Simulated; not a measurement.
# Nd4Tl2, PBEsol: a self-consistent calculation at fixed positions

Program: an electronic-structure code (development build), plane waves with its own PAW datasets. The cell is a known structure type with other elements put in, at an estimated volume. It was generated, and needn't be a real material.

## Input

Lengths are in Å, energies in eV and positions fractional. Keys for the starting density, mixing and convergence are left out.

```yaml
crystal:
  lattice:
    - [2.74724, 4.758359, 0.0]
    - [-2.74724, 4.758359, 0.0]
    - [0.0, 0.0, 6.894791]
  atoms:
    - { symbol: Nd, position: [0.0, 0.0, 0.0], spin: 3, spin_axis: [0.0, 0.0, 1.0] }
    - { symbol: Nd, position: [0.0, 0.0, 0.5], spin: -3, spin_axis: [0.0, 0.0, 1.0] }
    - { symbol: Nd, position: [0.3333, 0.3334, 0.75], spin: 3, spin_axis: [0.0, 0.0, 1.0] }
    - { symbol: Nd, position: [0.6666, 0.6667, 0.25], spin: -3, spin_axis: [0.0, 0.0, 1.0] }
    - { symbol: Tl, position: [0.3333, 0.3334, 0.25] }
    - { symbol: Tl, position: [0.6666, 0.6667, 0.75] }
kpoints:
  mp_grid: { grid: [4, 4, 3], shift: [0.0, 0.0, 0.5] }
magnetization:
  noncollinear: true
  spin_orbit: false
scf:
  occupations: { method: gaussian, width: 0.0455 }
hamiltonian:
  pseudopotentials: { kind: paw }
  xc: pbesol
basis:
  ecutwfc: 420
```

## Result

- Free energy: -51535.1908 eV per cell, -8589.1985 eV per atom (its zero depends on the PAW datasets)
- Energy extrapolated to zero smearing: -51535.1794 eV per cell
- Valence electrons: 82
- k-points at the start of the run: 17
- Spin: spinor wavefunctions
- Total spin moment of the cell: about (0.0, 0.0, 0.0) μB

Electrons near each atom are the smooth valence density's integral over a sphere (radii in Å: Nd 1.40, Tl 1.40). The spheres may overlap, only waves up to 11 Å⁻¹ are summed, and the values aren't ionic charges. The spin moments are the program's own, under a smooth weight round each atom that overlaps its neighbours', so an atom can show some of a neighbour's spin and they needn't add up to the total.

| Atom | Electrons | Spin moment (x, y, z), μB |
|---|---|---|
| Nd 1 | 11.59 | 0.00, 0.00, 3.17 |
| Nd 2 | 11.59 | 0.00, 0.00, -3.17 |
| Nd 3 | 11.61 | 0.00, 0.00, 3.16 |
| Nd 4 | 11.61 | 0.00, 0.00, -3.16 |
| Tl 5 | 11.44 | 0.00, 0.00, 0.00 |
| Tl 6 | 11.44 | 0.00, 0.00, 0.00 |

Long-wave Fourier components of the smooth valence density, as its integral over the cell times exp(-iG·r), in electrons:

| h k l | d, Å | Re | Im |
|---|---|---|---|
| 0 1 1 | 3.916 | -0.36 | 0.00 |
| 0 1 -1 | 3.916 | 0.33 | -0.01 |
| 1 0 1 | 3.916 | -0.33 | -0.01 |
| 1 0 -1 | 3.916 | 0.36 | 0.00 |
| 1 1 1 | 3.916 | 0.34 | 0.01 |
| 1 1 -1 | 3.916 | -0.34 | 0.01 |
| 0 0 2 | 3.447 | -16.0 | 0.03 |
| 0 1 2 | 2.792 | 24.2 | 0.00 |
| 0 1 -2 | 2.792 | 24.2 | 0.00 |
| 1 0 2 | 2.792 | 24.2 | 0.00 |
| 1 0 -2 | 2.792 | 24.2 | 0.00 |
| 1 1 2 | 2.792 | 24.2 | 0.01 |
| 1 1 -2 | 2.792 | 24.2 | -0.01 |
| 1 -1 0 | 2.747 | 35.9 | -0.01 |

This state isn't known to be the ground state. An open f shell has many self-consistent states, and a run often ends in a higher one.
